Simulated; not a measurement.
# Tl4Sc4, PBE: a self-consistent calculation at fixed positions

Program: an electronic-structure code (development build), plane waves with its own PAW datasets. The cell is disordered. It was generated, and needn't be a real material.

## Input

Lengths are in Å, energies in eV and positions fractional. Keys for the starting density, mixing and convergence are left out.

```yaml
crystal:
  lattice:
    - [6.25772, -0.706744, 0.473137]
    - [-1.142125, 6.986513, -0.057577]
    - [-0.11511, -0.481179, 4.864823]
  atoms:
    - { symbol: Tl, position: [0.304433, 0.190924, 0.042269] }
    - { symbol: Tl, position: [0.662566, 0.568317, 0.541609] }
    - { symbol: Tl, position: [0.84963, 0.911524, 0.14997] }
    - { symbol: Tl, position: [0.447109, 0.611086, 0.064646] }
    - { symbol: Sc, position: [0.849319, 0.336745, 0.089358] }
    - { symbol: Sc, position: [0.610761, 0.9829, 0.679012] }
    - { symbol: Sc, position: [0.100362, 0.859476, 0.622319] }
    - { symbol: Sc, position: [0.175333, 0.394179, 0.571592] }
kpoints:
  mp_grid: { grid: [3, 3, 4], shift: [0.5, 0.0, 0.5] }
magnetization:
  spin_polarized: false
scf:
  occupations: { method: fermi_dirac }
  lower_state_search: "off"
hamiltonian:
  pseudopotentials: { kind: paw }
  xc: pbe
basis:
  ecutwfc: 420
```

## Result

- Free energy: -54318.1720 eV per cell, -6789.7715 eV per atom (its zero depends on the PAW datasets)
- Energy extrapolated to zero smearing: -54318.0183 eV per cell
- Valence electrons: 96
- k-points at the start of the run: 18
- Spin: not polarised

Electrons near each atom are the smooth valence density's integral over a sphere (radii in Å: Tl 1.40, Sc 1.40). The spheres may overlap, only waves up to 11 Å⁻¹ are summed, and the values aren't ionic charges.

| Atom | Electrons |
|---|---|
| Tl 1 | 11.44 |
| Tl 2 | 11.47 |
| Tl 3 | 11.50 |
| Tl 4 | 11.45 |
| Sc 5 | 9.40 |
| Sc 6 | 9.44 |
| Sc 7 | 9.41 |
| Sc 8 | 9.44 |

Long-wave Fourier components of the smooth valence density, as its integral over the cell times exp(-iG·r), in electrons:

| h k l | d, Å | Re | Im |
|---|---|---|---|
| 0 1 0 | 6.788 | -2.06 | 1.69 |
| 1 0 0 | 6.075 | -3.24 | 4.05 |
| 1 -1 0 | 5.280 | 18.7 | 7.19 |
| 0 0 1 | 4.862 | 4.75 | 0.78 |
| 0 1 -1 | 4.128 | 8.06 | -13.2 |
| 1 1 0 | 4.025 | -1.85 | -0.89 |
| 1 0 1 | 3.865 | 1.14 | -4.38 |
| 0 1 1 | 3.797 | 1.03 | -5.75 |
| 1 -1 1 | 3.769 | 5.04 | -2.91 |
| 1 0 -1 | 3.730 | -9.36 | 1.85 |
| 1 -1 -1 | 3.410 | -0.45 | 11.5 |
| 0 2 0 | 3.394 | 7.99 | 9.14 |
| 1 -2 0 | 3.370 | -3.26 | -13.9 |
| 1 1 -1 | 3.144 | 6.06 | 3.73 |

This state isn't known to be the ground state.
